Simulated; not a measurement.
# I4Sr3YO2, LDA: a self-consistent calculation at fixed positions

Program: an electronic-structure code (development build), plane waves with its own PAW datasets. The cell is a crystal's, with a point defect. It was generated, and needn't be a real material.

## Input

Lengths are in Å, energies in eV and positions fractional. Keys for the starting density, mixing and convergence are left out.

```yaml
crystal:
  lattice:
    - [-0.020811, -0.02248, 6.514667]
    - [7.656541, -0.126579, -0.023824]
    - [3.72806, 6.546239, -3.291735]
  atoms:
    - { symbol: I, position: [0.839777, 0.326346, 0.695642] }
    - { symbol: I, position: [0.145334, 0.685874, 0.290073] }
    - { symbol: I, position: [0.642851, 0.981119, 0.331853] }
    - { symbol: I, position: [0.293389, 0.008942, 0.675855] }
    - { symbol: Sr, position: [0.615437, 0.552219, 0.187346] }
    - { symbol: Sr, position: [0.416837, 0.409703, 0.810343] }
    - { symbol: Sr, position: [0.887905, 0.771409, 0.815971] }
    - { symbol: "Y", position: [0.095913, 0.275617, 0.156845] }
    - { symbol: O, position: [0.262164, 0.485643, 0.043619] }
    - { symbol: O, position: [0.72767, 0.505338, 0.98824] }
kpoints:
  mp_grid: { grid: [3, 3, 3], shift: [0.0, 0.5, 0.5] }
magnetization:
  spin_polarized: false
scf:
  occupations: { method: fermi_dirac, width: 0.0134 }
  lower_state_search: "off"
hamiltonian:
  pseudopotentials: { kind: paw }
  xc: lda
total_charge: 2
basis:
  ecutwfc: 420
```

## Result

- Free energy: -44640.4265 eV per cell, -4464.0426 eV per atom (its zero depends on the PAW datasets)
- Energy extrapolated to zero smearing: -44640.4213 eV per cell
- Valence electrons: 119
- k-points at the start of the run: 14
- Spin: not polarised

Electrons near each atom are the smooth valence density's integral over a sphere (radii in Å: I 1.40, Sr 1.40, Y 1.40, O 0.95). The spheres may overlap, only waves up to 11 Å⁻¹ are summed, and the values aren't ionic charges.

| Atom | Electrons |
|---|---|
| I 1 | 15.03 |
| I 2 | 15.00 |
| I 3 | 14.98 |
| I 4 | 14.99 |
| Sr 5 | 8.13 |
| Sr 6 | 7.98 |
| Sr 7 | 7.98 |
| Y 8 | 8.82 |
| O 9 | 5.62 |
| O 10 | 5.62 |

Long-wave Fourier components of the smooth valence density, as its integral over the cell times exp(-iG·r), in electrons:

| h k l | d, Å | Re | Im |
|---|---|---|---|
| 0 1 0 | 6.718 | -9.38 | -1.38 |
| 0 0 1 | 6.595 | 2.69 | -1.17 |
| 0 1 1 | 6.526 | -7.54 | 1.67 |
| 1 0 -1 | 5.857 | 4.28 | -2.39 |
| 1 0 0 | 5.825 | 2.84 | -0.42 |
| 1 -1 -1 | 4.977 | -3.91 | -4.67 |
| 1 1 0 | 4.945 | -2.53 | -2.78 |
| 1 1 -1 | 4.008 | -20.6 | -3.87 |
| 1 -1 0 | 4.004 | -12.7 | -4.37 |
| 1 -1 -2 | 3.942 | 20.1 | 6.10 |
| 1 1 1 | 3.906 | 23.1 | 5.85 |
| 0 1 -1 | 3.869 | -39.8 | -4.46 |
| 0 2 1 | 3.827 | -21.5 | 0.03 |
| 0 1 2 | 3.759 | -27.7 | 3.38 |

This state isn't known to be the ground state.
